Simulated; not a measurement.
# HfS, r2SCAN: a self-consistent calculation at fixed positions

Program: an electronic-structure code (development build), plane waves with its own PAW datasets. The cell is a known structure type with other elements put in, at an estimated volume. It was generated, and needn't be a real material.

## Input

Lengths are in Å, energies in eV and positions fractional. Keys for the starting density, mixing and convergence are left out.

```yaml
crystal:
  lattice:
    - [0.0, 2.690819, 2.690819]
    - [2.690819, 0.0, 2.690819]
    - [2.690819, 2.690819, 0.0]
  atoms:
    - { symbol: Hf, position: [0.0, 0.0, 0.0] }
    - { symbol: S, position: [0.5, 0.5, 0.5] }
kpoints:
  mp_grid: { grid: [6, 6, 6], shift: [0.0, 0.0, 0.0] }
magnetization:
  spin_polarized: false
scf:
  occupations: { method: gaussian, width: 0.0113 }
  lower_state_search: "off"
hamiltonian:
  pseudopotentials: { kind: paw }
  xc: r2scan
basis:
  ecutwfc: 500
```

## Result

- Free energy: -16641.0596 eV per cell, -8320.5298 eV per atom (its zero depends on the PAW datasets)
- Energy extrapolated to zero smearing: -16641.0591 eV per cell
- Valence electrons: 32
- k-points at the start of the run: 16
- Spin: not polarised

Electrons near each atom are the smooth valence density's integral over a sphere (radii in Å: Hf 1.40, S 1.32). The spheres may overlap, only waves up to 11 Å⁻¹ are summed, and the values aren't ionic charges.

| Atom | Electrons |
|---|---|
| Hf 1 | 23.88 |
| S 2 | 5.57 |

Long-wave Fourier components of the smooth valence density, as the integral over the cell of the density times exp(-iG·r), in electrons:

| h k l | d, Å | Re | Im |
|---|---|---|---|
| 0 0 1 | 3.107 | 15.0 | 0.00 |
| 0 1 0 | 3.107 | 15.0 | 0.00 |
| 1 0 0 | 3.107 | 15.0 | 0.00 |
| 1 1 1 | 3.107 | 15.0 | 0.00 |
| 0 1 1 | 2.691 | 18.2 | 0.00 |
| 1 0 1 | 2.691 | 18.2 | 0.00 |
| 1 1 0 | 2.691 | 18.2 | 0.00 |
| 1 2 1 | 1.903 | 12.1 | 0.00 |
| 2 1 1 | 1.903 | 12.1 | 0.00 |
| 0 1 -1 | 1.903 | 12.1 | 0.00 |
| 1 0 -1 | 1.903 | 12.1 | 0.00 |
| 1 1 2 | 1.903 | 12.1 | 0.00 |
| 1 -1 0 | 1.903 | 12.1 | 0.00 |
| 0 1 2 | 1.623 | 8.97 | 0.00 |

This state isn't known to be the ground state.
